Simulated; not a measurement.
# Ni3PO7, LDA: a self-consistent calculation at fixed positions

Program: an electronic-structure code (development build), plane waves with its own PAW datasets. The cell is a known structure type with other elements put in, at an estimated volume. It was generated, and needn't be a real material.

## Input

Lengths are in Å, energies in eV and positions fractional. Keys for the starting density, mixing and convergence are left out.

```yaml
crystal:
  lattice:
    - [3.94747025, 2.27906998, 2.25593573]
    - [-3.94747025, 2.27906998, 2.25593573]
    - [0.0, -4.5581499, 2.25593573]
  atoms:
    - { symbol: Ni, position: [0.5395, 0.1485, 0.5395] }
    - { symbol: Ni, position: [0.5395, 0.5395, 0.1485] }
    - { symbol: Ni, position: [0.1485, 0.5395, 0.5395] }
    - { symbol: P, position: [0.0, 0.0, 0.0] }
    - { symbol: O, position: [0.2289, 0.2289, 0.2289] }
    - { symbol: O, position: [0.3895, 0.7668, 0.3895] }
    - { symbol: O, position: [0.3895, 0.3895, 0.7668] }
    - { symbol: O, position: [0.7668, 0.3895, 0.3895] }
    - { symbol: O, position: [0.833, 0.144, 0.833] }
    - { symbol: O, position: [0.833, 0.833, 0.144] }
    - { symbol: O, position: [0.144, 0.833, 0.833] }
kpoints:
  mp_grid: { grid: [4, 4, 4], shift: [0.0, 0.0, 0.0] }
magnetization:
  spin_polarized: false
scf:
  occupations: { method: fermi_dirac, width: 0.022 }
  lower_state_search: "off"
hamiltonian:
  pseudopotentials: { kind: paw }
  xc: lda
basis:
  ecutwfc: 420
```

## Result

- Free energy: -21926.3564 eV per cell, -1993.3051 eV per atom (its zero depends on the PAW datasets)
- Energy extrapolated to zero smearing: -21926.3515 eV per cell
- Valence electrons: 101
- k-points at the start of the run: 13
- Spin: not polarised

Electrons near each atom are the smooth valence density's integral over a sphere (radii in Å: Ni 1.38, P 1.39, O 0.95). The spheres may overlap, only waves up to 11 Å⁻¹ are summed, and the values aren't ionic charges.

| Atom | Electrons |
|---|---|
| Ni 1 | 18.23 |
| Ni 2 | 18.23 |
| Ni 3 | 18.23 |
| P 4 | 10.60 |
| O 5 | 5.82 |
| O 6 | 5.56 |
| O 7 | 5.56 |
| O 8 | 5.56 |
| O 9 | 5.92 |
| O 10 | 5.92 |
| O 11 | 5.92 |

Long-wave Fourier components of the smooth valence density, as its integral over the cell times exp(-iG·r), in electrons:

| h k l | d, Å | Re | Im |
|---|---|---|---|
| 0 0 1 | 4.810 | -16.2 | -6.57 |
| 0 1 0 | 4.810 | -16.2 | -6.57 |
| 1 0 0 | 4.810 | -16.2 | -6.57 |
| 0 1 -1 | 3.947 | -1.62 | 0.00 |
| 1 0 -1 | 3.947 | -1.62 | 0.00 |
| 1 -1 0 | 3.947 | -1.62 | 0.00 |
| 1 1 -1 | 3.051 | 36.8 | -18.3 |
| 1 -1 1 | 3.051 | 36.8 | -18.3 |
| 1 -1 -1 | 3.051 | 36.8 | 18.3 |
| 0 1 1 | 3.033 | 11.3 | 19.5 |
| 1 0 1 | 3.033 | 11.3 | 19.5 |
| 1 1 0 | 3.033 | 11.3 | 19.5 |
| 0 1 -2 | 2.414 | -1.20 | -13.4 |
| 0 2 -1 | 2.414 | -1.20 | 13.4 |

This state isn't known to be the ground state.
